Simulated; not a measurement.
# La4CuLiO8, r2SCAN: a self-consistent calculation at fixed positions

Program: an electronic-structure code (development build), plane waves with its own PAW datasets. The cell matches entry 1000268 of the Crystallography Open Database, at 0.987 times its volume per atom.

## Input

Lengths are in Å, energies in eV and positions fractional. Keys for the starting density, mixing and convergence are left out.

```yaml
crystal:
  lattice:
    - [-5.228807, 0.0, 0.0]
    - [0.0, -5.22811, 0.0]
    - [0.0, 2.614055, 6.54828]
  atoms:
    - { symbol: La, position: [0.0, 0.3622, 0.7244] }
    - { symbol: La, position: [0.0, 0.6378, 0.2756] }
    - { symbol: La, position: [0.5, 0.8622, 0.7244] }
    - { symbol: La, position: [0.5, 0.1378, 0.2756] }
    - { symbol: Cu, position: [0.0, 0.0, 0.0] }
    - { symbol: Li, position: [0.5, 0.5, 0.0] }
    - { symbol: O, position: [0.752, 0.767, 0.0] }
    - { symbol: O, position: [0.248, 0.233, 0.0] }
    - { symbol: O, position: [0.752, 0.233, 0.0] }
    - { symbol: O, position: [0.248, 0.767, 0.0] }
    - { symbol: O, position: [0.0, 0.1808, 0.3616] }
    - { symbol: O, position: [0.0, 0.8192, 0.6384] }
    - { symbol: O, position: [0.5, 0.6808, 0.3616] }
    - { symbol: O, position: [0.5, 0.3192, 0.6384] }
kpoints:
  mp_grid: { grid: [4, 4, 3], shift: [0.0, 0.0, 0.5] }
magnetization:
  spin_polarized: false
scf:
  occupations: { method: methfessel_paxton, width: 0.0216 }
  lower_state_search: "off"
hamiltonian:
  pseudopotentials: { kind: paw }
  xc: r2scan
basis:
  ecutwfc: 500
```

## Result

- Free energy: -36465.1590 eV per cell, -2604.6542 eV per atom (its zero depends on the PAW datasets)
- Energy extrapolated to zero smearing: -36465.1590 eV per cell
- Valence electrons: 114
- k-points at the start of the run: 21
- Spin: not polarised

Electrons near each atom are the smooth valence density's integral over a sphere (radii in Å: La 1.40, Cu 1.40, Li 1.40, O 0.95). The spheres may overlap, only waves up to 11 Å⁻¹ are summed, and the values aren't ionic charges.

| Atom | Electrons |
|---|---|
| La 1 | 8.21 |
| La 2 | 8.21 |
| La 3 | 8.24 |
| La 4 | 8.24 |
| Cu 5 | 20.61 |
| Li 6 | 4.10 |
| O 7 | 5.79 |
| O 8 | 5.79 |
| O 9 | 5.79 |
| O 10 | 5.79 |
| O 11 | 5.68 |
| O 12 | 5.68 |
| O 13 | 5.67 |
| O 14 | 5.67 |

Long-wave Fourier components of the smooth valence density, as the integral over the cell of the density times exp(-iG·r), in electrons:

| h k l | d, Å | Re | Im |
|---|---|---|---|
| 0 0 1 | 6.548 | 22.9 | 0.00 |
| 1 0 0 | 5.229 | 14.8 | 0.00 |
| 0 1 0 | 4.856 | 16.8 | 0.00 |
| 0 1 -1 | 4.856 | 16.8 | 0.00 |
| 1 0 1 | 4.086 | 14.1 | 0.00 |
| 1 0 -1 | 4.086 | 14.1 | 0.00 |
| 1 1 0 | 3.558 | 12.5 | 0.00 |
| 1 1 -1 | 3.558 | 12.5 | 0.00 |
| 1 -1 0 | 3.558 | 12.5 | 0.00 |
| 1 -1 1 | 3.558 | 12.5 | 0.00 |
| 0 1 1 | 3.351 | 15.1 | 0.00 |
| 0 1 -2 | 3.351 | 15.1 | 0.00 |
| 0 0 2 | 3.274 | 15.3 | 0.00 |
| 1 1 1 | 2.821 | 11.2 | 0.00 |

This state isn't known to be the ground state.
